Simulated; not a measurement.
# Zn2Si2O8Ag4Ni, PBE: a self-consistent calculation at fixed positions

Program: an electronic-structure code (development build), plane waves with its own PAW datasets. The cell is a crystal's, with a point defect. It was generated, and needn't be a real material.

## Input

Lengths are in Å, energies in eV and positions fractional. Keys for the starting density, mixing and convergence are left out.

```yaml
crystal:
  lattice:
    - [7.027682, 0.109619, 0.195628]
    - [0.086408, 5.590019, -0.140327]
    - [0.193801, -0.137711, 5.320145]
  atoms:
    - { symbol: Zn, position: [0.002186, 0.193114, 0.999818] }
    - { symbol: Zn, position: [0.498521, 0.814686, 0.49798] }
    - { symbol: Si, position: [0.257464, 0.696465, 0.026406] }
    - { symbol: Si, position: [0.751512, 0.300583, 0.524082] }
    - { symbol: O, position: [0.714578, 0.587268, 0.427821] }
    - { symbol: O, position: [0.213055, 0.411623, 0.931336] }
    - { symbol: Ag, position: [0.498093, 0.198136, 0.99965] }
    - { symbol: Ag, position: [0.998167, 0.804745, 0.501823] }
    - { symbol: O, position: [0.297199, 0.700374, 0.300804] }
    - { symbol: O, position: [0.800072, 0.287025, 0.800892] }
    - { symbol: Ag, position: [0.751788, 0.697625, 0.998523] }
    - { symbol: Ag, position: [0.25263, 0.299982, 0.494691] }
    - { symbol: O, position: [0.953997, 0.215549, 0.354745] }
    - { symbol: O, position: [0.449096, 0.788929, 0.851276] }
    - { symbol: O, position: [0.566708, 0.150426, 0.442809] }
    - { symbol: O, position: [0.067559, 0.847736, 0.942366] }
    - { symbol: Ni, position: [0.77028, 0.002275, 0.735335] }
kpoints:
  mp_grid: { grid: [3, 3, 4], shift: [0.5, 0.0, 0.0] }
magnetization:
  spin_polarized: false
scf:
  occupations: { method: fermi_dirac }
  lower_state_search: "off"
hamiltonian:
  pseudopotentials: { kind: paw }
  xc: pbe
basis:
  ecutwfc: 420
```

## Result

- Free energy: -48647.0070 eV per cell, -2861.5886 eV per atom (its zero depends on the PAW datasets)
- Energy extrapolated to zero smearing: -48646.9582 eV per cell
- Valence electrons: 174
- k-points at the start of the run: 19
- Spin: not polarised

Electrons near each atom are the smooth valence density's integral over a sphere (radii in Å: Zn 1.40, Si 1.40, O 0.95, Ag 1.40, Ni 1.38). The spheres may overlap, only waves up to 11 Å⁻¹ are summed, and the values aren't ionic charges.

| Atom | Electrons |
|---|---|
| Zn 1 | 12.07 |
| Zn 2 | 12.01 |
| Si 3 | 7.26 |
| Si 4 | 7.48 |
| O 5 | 5.74 |
| O 6 | 5.77 |
| Ag 7 | 17.99 |
| Ag 8 | 18.11 |
| O 9 | 5.92 |
| O 10 | 6.10 |
| Ag 11 | 18.05 |
| Ag 12 | 17.93 |
| O 13 | 5.79 |
| O 14 | 5.78 |
| O 15 | 5.79 |
| O 16 | 5.78 |
| Ni 17 | 19.27 |

Long-wave Fourier components of the smooth valence density, as its integral over the cell times exp(-iG·r), in electrons:

| h k l | d, Å | Re | Im |
|---|---|---|---|
| 1 0 0 | 7.013 | 2.17 | 16.3 |
| 0 1 0 | 5.582 | 19.6 | -0.76 |
| 0 0 1 | 5.307 | -1.56 | 15.8 |
| 1 1 0 | 4.441 | -13.1 | 20.7 |
| 1 0 1 | 4.372 | -22.8 | 14.6 |
| 1 -1 0 | 4.298 | 16.5 | 10.7 |
| 1 0 -1 | 4.105 | 12.6 | 11.1 |
| 0 1 -1 | 3.951 | -3.01 | -24.2 |
| 0 1 1 | 3.749 | -1.38 | 7.26 |
| 2 0 0 | 3.506 | -1.02 | 4.82 |
| 1 -1 1 | 3.480 | -14.6 | -5.52 |
| 1 1 -1 | 3.406 | 12.7 | -6.60 |
| 1 1 1 | 3.405 | -15.1 | -4.24 |
| 1 -1 -1 | 3.216 | 12.3 | -4.95 |

This state isn't known to be the ground state.
